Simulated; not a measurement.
# Al2Mo2O8, a composed functional: a self-consistent calculation at fixed positions

Program: an electronic-structure code (development build), plane waves with its own PAW datasets. The cell is a known structure type with other elements put in, at an estimated volume. It was generated, and needn't be a real material.

## Input

Lengths are in Å, energies in eV and positions fractional. Keys for the starting density, mixing and convergence are left out.

```yaml
crystal:
  lattice:
    - [4.52863461, 2.84881095, 0.0]
    - [4.52863461, -2.84881095, 0.0]
    - [0.1812153, 0.0, -4.53150171]
  atoms:
    - { symbol: Al, position: [0.259, 0.259, 0.5142] }
    - { symbol: Al, position: [0.741, 0.741, 0.4858] }
    - { symbol: Mo, position: [0.7716, 0.2284, 0.0] }
    - { symbol: Mo, position: [0.2284, 0.7716, 0.0] }
    - { symbol: O, position: [0.3953, 0.9055, 0.6988] }
    - { symbol: O, position: [0.0945, 0.6047, 0.3012] }
    - { symbol: O, position: [0.6047, 0.0945, 0.3012] }
    - { symbol: O, position: [0.9055, 0.3953, 0.6988] }
    - { symbol: O, position: [0.1141, 0.1141, 0.2209] }
    - { symbol: O, position: [0.8859, 0.8859, 0.7791] }
    - { symbol: O, position: [0.4023, 0.4023, 0.8025] }
    - { symbol: O, position: [0.5977, 0.5977, 0.1975] }
kpoints:
  mp_grid: { grid: [4, 4, 4], shift: [0.0, 0.0, 0.5] }
magnetization:
  spin_polarized: false
scf:
  occupations: { method: cold, width: 0.0139 }
  lower_state_search: "off"
hamiltonian:
  pseudopotentials: { kind: paw }
  xc: { exchange: { rpw86: 0.65, pbe: 0.35 }, correlation: lyp }
basis:
  ecutwfc: 420
```

## Result

- Free energy: -15636.4657 eV per cell, -1303.0388 eV per atom (its zero depends on the PAW datasets)
- Energy extrapolated to zero smearing: -15636.4657 eV per cell
- Valence electrons: 82
- k-points at the start of the run: 20
- Spin: not polarised

Electrons near each atom are the smooth valence density's integral over a sphere (radii in Å: Al 1.40, Mo 1.40, O 0.95). The spheres may overlap, only waves up to 11 Å⁻¹ are summed, and the values aren't ionic charges.

| Atom | Electrons |
|---|---|
| Al 1 | 3.85 |
| Al 2 | 3.85 |
| Mo 3 | 13.60 |
| Mo 4 | 13.60 |
| O 5 | 5.88 |
| O 6 | 5.88 |
| O 7 | 5.88 |
| O 8 | 5.88 |
| O 9 | 5.84 |
| O 10 | 5.84 |
| O 11 | 5.84 |
| O 12 | 5.84 |

Long-wave Fourier components of the smooth valence density, as its integral over the cell times exp(-iG·r), in electrons:

| h k l | d, Å | Re | Im |
|---|---|---|---|
| 0 1 0 | 4.822 | 2.41 | 0.00 |
| 1 0 0 | 4.822 | 2.41 | 0.00 |
| 0 0 1 | 4.532 | 16.5 | 0.00 |
| 1 1 0 | 4.525 | 16.2 | 0.00 |
| 0 1 1 | 3.338 | 0.69 | 0.00 |
| 1 0 1 | 3.338 | 0.69 | 0.00 |
| 1 1 1 | 3.268 | 19.9 | 0.00 |
| 0 1 -1 | 3.268 | 1.35 | 0.00 |
| 1 0 -1 | 3.268 | 1.35 | 0.00 |
| 1 1 -1 | 3.140 | 20.4 | 0.00 |
| 1 -1 0 | 2.849 | -13.0 | 0.00 |
| 1 2 0 | 2.666 | -0.87 | 0.00 |
| 2 1 0 | 2.666 | -0.87 | 0.00 |
| 1 -1 1 | 2.412 | -2.72 | 0.00 |

This state isn't known to be the ground state.
